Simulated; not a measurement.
# SDy, PBE: a self-consistent calculation at fixed positions

Program: an electronic-structure code (development build), plane waves with its own PAW datasets. The cell is a known structure type with other elements put in, then strained and with its atoms displaced. It was generated, and needn't be a real material.

## Input

Lengths are in Å, energies in eV and positions fractional. Keys for the starting density, mixing and convergence are left out.

```yaml
crystal:
  lattice:
    - [0.003729, 2.822646, 2.812004]
    - [2.819952, 0.001835, 2.813899]
    - [2.817286, 2.821875, 0.004501]
  atoms:
    - { symbol: S, position: [0.538484, 0.5203, 0.436088] }
    - { symbol: Dy, position: [0.985604, 0.038637, 0.968413] }
kpoints:
  mp_grid: { grid: [6, 6, 6], shift: [0.5, 0.0, 0.5] }
magnetization:
  spin_polarized: false
scf:
  occupations: { method: fermi_dirac }
  lower_state_search: "off"
hamiltonian:
  pseudopotentials: { kind: paw }
  xc: pbe
basis:
  ecutwfc: 420
```

## Result

- Free energy: -11508.2715 eV per cell, -5754.1358 eV per atom (its zero depends on the PAW datasets)
- Energy extrapolated to zero smearing: -11507.8961 eV per cell
- Valence electrons: 26
- k-points at the start of the run: 108
- Spin: not polarised

Electrons near each atom are the smooth valence density's integral over a sphere (radii in Å: S 1.32, Dy 1.40). The spheres may overlap, only waves up to 11 Å⁻¹ are summed, and the values aren't ionic charges.

| Atom | Electrons |
|---|---|
| S 1 | 5.47 |
| Dy 2 | 17.93 |

Long-wave Fourier components of the smooth valence density, as its integral over the cell times exp(-iG·r), in electrons:

| h k l | d, Å | Re | Im |
|---|---|---|---|
| 1 1 1 | 3.256 | 10.4 | 0.52 |
| 0 1 0 | 3.253 | 10.0 | -2.84 |
| 1 0 0 | 3.250 | 10.4 | 1.96 |
| 0 0 1 | 3.249 | 10.3 | 1.44 |
| 1 0 1 | 2.821 | 14.0 | 3.84 |
| 0 1 1 | 2.817 | 14.4 | 0.12 |
| 1 1 0 | 2.811 | 14.2 | -2.70 |
| 1 1 2 | 1.994 | 9.11 | 2.43 |
| 1 -1 0 | 1.993 | 8.96 | 2.73 |
| 2 1 1 | 1.992 | 9.34 | 1.01 |
| 1 2 1 | 1.992 | 9.26 | -1.76 |
| 0 1 -1 | 1.990 | 8.48 | -4.08 |
| 1 0 -1 | 1.987 | 9.19 | -1.40 |
| 2 1 2 | 1.702 | 6.34 | 2.24 |

This state isn't known to be the ground state.
